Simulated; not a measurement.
# Pd2Eu2Tl4, PBE: a self-consistent calculation at fixed positions

Program: an electronic-structure code (development build), plane waves with its own PAW datasets. The cell is disordered. It was generated, and needn't be a real material.

## Input

Lengths are in Å, energies in eV and positions fractional. Keys for the starting density, mixing and convergence are left out.

```yaml
crystal:
  lattice:
    - [6.190014, -0.838219, -0.517579]
    - [-0.376709, 5.818398, 0.118426]
    - [0.989658, 0.84226, 5.798892]
  atoms:
    - { symbol: Pd, position: [0.522896, 0.917705, 0.167893] }
    - { symbol: Pd, position: [0.357105, 0.772463, 0.765028] }
    - { symbol: Eu, position: [0.607572, 0.386372, 0.603719] }
    - { symbol: Eu, position: [0.907858, 0.942562, 0.659386] }
    - { symbol: Tl, position: [0.964524, 0.78948, 0.177379] }
    - { symbol: Tl, position: [0.418148, 0.408316, 0.105742] }
    - { symbol: Tl, position: [0.145056, 0.4755, 0.48115] }
    - { symbol: Tl, position: [0.93877, 0.300126, 0.05895] }
kpoints:
  mp_grid: { grid: [3, 3, 3], shift: [0.0, 0.5, 0.5] }
magnetization:
  spin_polarized: false
scf:
  occupations: { method: fermi_dirac }
  lower_state_search: "off"
hamiltonian:
  pseudopotentials: { kind: paw }
  xc: pbe
basis:
  ecutwfc: 420
```

## Result

- Free energy: -77242.2717 eV per cell, -9655.2840 eV per atom (its zero depends on the PAW datasets)
- Energy extrapolated to zero smearing: -77241.3751 eV per cell
- Valence electrons: 122
- k-points at the start of the run: 14
- Spin: not polarised

Electrons near each atom are the smooth valence density's integral over a sphere (radii in Å: Pd 1.40, Eu 1.40, Tl 1.40). The spheres may overlap, only waves up to 11 Å⁻¹ are summed, and the values aren't ionic charges.

| Atom | Electrons |
|---|---|
| Pd 1 | 17.04 |
| Pd 2 | 17.14 |
| Eu 3 | 14.75 |
| Eu 4 | 14.75 |
| Tl 5 | 11.41 |
| Tl 6 | 11.38 |
| Tl 7 | 11.47 |
| Tl 8 | 11.35 |

Long-wave Fourier components of the smooth valence density, as its integral over the cell times exp(-iG·r), in electrons:

| h k l | d, Å | Re | Im |
|---|---|---|---|
| 1 0 0 | 6.113 | -7.23 | -1.01 |
| 0 0 1 | 5.847 | 3.09 | 1.01 |
| 0 1 0 | 5.635 | -1.58 | 12.1 |
| 1 -1 0 | 4.664 | -6.61 | 13.6 |
| 1 0 1 | 4.449 | -3.81 | -2.59 |
| 0 1 1 | 4.445 | 3.86 | 2.14 |
| 1 0 -1 | 4.033 | -7.81 | -1.40 |
| 1 1 0 | 3.765 | 13.3 | 8.20 |
| 1 -1 -1 | 3.765 | -7.83 | 5.17 |
| 0 1 -1 | 3.756 | 13.3 | 2.26 |
| 1 -1 1 | 3.538 | -5.33 | 9.01 |
| 1 1 1 | 3.447 | -0.91 | 17.3 |
| 2 0 0 | 3.057 | 28.2 | 14.8 |
| 2 -1 0 | 2.962 | 24.7 | 12.1 |

This state isn't known to be the ground state.
